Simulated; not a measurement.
# STmO2Ti2Pt2, PBE: a self-consistent calculation at fixed positions

Program: an electronic-structure code (development build), plane waves with its own PAW datasets. The cell is a stack of two films. It was generated, and needn't be a real material.

## Input

Lengths are in Å, energies in eV and positions fractional. Keys for the starting density, mixing and convergence are left out.

```yaml
crystal:
  lattice:
    - [3.840014, -0.003228, -0.098481]
    - [0.003228, -4.059833, 0.017743]
    - [-0.22956, -0.041359, 9.474383]
  atoms:
    - { symbol: S, position: [0.21249, 0.293751, 0.158772] }
    - { symbol: Tm, position: [0.713502, 0.818166, 0.160003] }
    - { symbol: O, position: [0.401007, 0.645407, 0.421951] }
    - { symbol: O, position: [0.888601, 0.171458, 0.720294] }
    - { symbol: Ti, position: [0.887356, 0.147396, 0.422238] }
    - { symbol: Ti, position: [0.389133, 0.666705, 0.726241] }
    - { symbol: Pt, position: [0.88711, 0.638918, 0.580427] }
    - { symbol: Pt, position: [0.395368, 0.159146, 0.864183] }
kpoints:
  mp_grid: { grid: [5, 5, 2], shift: [0.0, 0.0, 0.5] }
magnetization:
  spin_polarized: false
scf:
  occupations: { method: fermi_dirac }
  lower_state_search: "off"
hamiltonian:
  pseudopotentials: { kind: paw }
  xc: pbe
basis:
  ecutwfc: 420
```

## Result

- Free energy: -44992.0631 eV per cell, -5624.0079 eV per atom (its zero depends on the PAW datasets)
- Energy extrapolated to zero smearing: -44991.8168 eV per cell
- Valence electrons: 101
- k-points at the start of the run: 25
- Spin: not polarised

Electrons near each atom are the smooth valence density's integral over a sphere (radii in Å: S 1.32, Tm 1.40, O 0.95, Ti 1.40, Pt 1.40). The spheres may overlap, only waves up to 11 Å⁻¹ are summed, and the values aren't ionic charges.

| Atom | Electrons |
|---|---|
| S 1 | 5.33 |
| Tm 2 | 20.88 |
| O 3 | 5.42 |
| O 4 | 5.43 |
| Ti 5 | 10.69 |
| Ti 6 | 11.34 |
| Pt 7 | 17.25 |
| Pt 8 | 16.94 |

Long-wave Fourier components of the smooth valence density, as its integral over the cell times exp(-iG·r), in electrons:

| h k l | d, Å | Re | Im |
|---|---|---|---|
| 0 0 1 | 9.465 | -6.80 | 6.81 |
| 0 0 2 | 4.733 | -10.0 | -11.7 |
| 0 1 0 | 4.060 | 5.32 | 12.0 |
| 1 0 0 | 3.837 | -3.92 | 14.6 |
| 0 1 1 | 3.743 | 23.4 | -13.9 |
| 0 1 -1 | 3.719 | 3.89 | -0.03 |
| 1 0 -1 | 3.619 | -35.0 | -3.08 |
| 1 0 1 | 3.495 | -1.63 | -10.4 |
| 0 0 3 | 3.155 | -24.7 | -7.44 |
| 0 1 2 | 3.095 | 25.0 | 5.29 |
| 0 1 -2 | 3.068 | -34.1 | -11.4 |
| 1 0 -2 | 3.056 | -11.8 | 13.5 |
| 1 0 2 | 2.910 | 31.6 | -8.42 |
| 1 1 0 | 2.791 | -15.5 | 1.60 |

This state isn't known to be the ground state.
